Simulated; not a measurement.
# Ca3NP, PBE: a self-consistent calculation at fixed positions

Program: an electronic-structure code (development build), plane waves with its own PAW datasets. The cell matches entry 1527232 of the Crystallography Open Database, at 1.012 times its volume per atom.

## Input

Lengths are in Å, energies in eV and positions fractional. Keys for the starting density, mixing and convergence are left out.

```yaml
crystal:
  lattice:
    - [4.749363, 0.0, 0.0]
    - [0.0, 4.749363, 0.0]
    - [0.0, 0.0, 4.749363]
  atoms:
    - { symbol: Ca, position: [0.0, 0.5, 0.5], spin: 0.2 }
    - { symbol: Ca, position: [0.5, 0.0, 0.5], spin: 0.2 }
    - { symbol: Ca, position: [0.5, 0.5, 0.0], spin: 0.2 }
    - { symbol: "N", position: [0.5, 0.5, 0.5], spin: 0.2 }
    - { symbol: P, position: [0.0, 0.0, 0.0], spin: 0.2 }
kpoints:
  mp_grid: { grid: [4, 4, 4], shift: [0.5, 0.5, 0.5] }
magnetization:
  spin_polarized: true
scf:
  occupations: { method: fermi_dirac, width: 0.0459 }
hamiltonian:
  pseudopotentials: { kind: paw }
  xc: pbe
basis:
  ecutwfc: 420
total_charge: 1.0
```

## Result

- Free energy: -6602.1484 eV per cell, -1320.4297 eV per atom (its zero depends on the PAW datasets)
- Energy extrapolated to zero smearing: -6602.1244 eV per cell
- Valence electrons: 39
- k-points at the start of the run: 4
- Spin: collinear, with every site's spin moment under 0.01 μB

Electrons near each atom are the smooth valence density's integral over a sphere (radii in Å: Ca 1.40, N 1.02, P 1.39). The spheres may overlap, only waves up to 11 Å⁻¹ are summed, and the values aren't ionic charges.

| Atom | Electrons |
|---|---|
| Ca 1 | 8.48 |
| Ca 2 | 8.48 |
| Ca 3 | 8.48 |
| N 4 | 4.73 |
| P 5 | 4.11 |

Long-wave Fourier components of the smooth valence density, as its integral over the cell times exp(-iG·r), in electrons:

| h k l | d, Å | Re | Im |
|---|---|---|---|
| 0 0 1 | 4.749 | -8.64 | 0.00 |
| 0 1 0 | 4.749 | -8.64 | 0.00 |
| 1 0 0 | 4.749 | -8.64 | 0.00 |
| 1 1 1 | 2.742 | 13.8 | 0.00 |
| 1 1 -1 | 2.742 | 13.8 | 0.00 |
| 1 -1 1 | 2.742 | 13.8 | 0.00 |
| 1 -1 -1 | 2.742 | 13.8 | 0.00 |
| 0 0 2 | 2.375 | 17.0 | 0.00 |
| 0 2 0 | 2.375 | 17.0 | 0.00 |
| 2 0 0 | 2.375 | 17.0 | 0.00 |
| 0 1 2 | 2.124 | -5.77 | 0.00 |
| 0 1 -2 | 2.124 | -5.77 | 0.00 |
| 0 2 1 | 2.124 | -5.77 | 0.00 |
| 0 2 -1 | 2.124 | -5.77 | 0.00 |

This state isn't known to be the ground state.
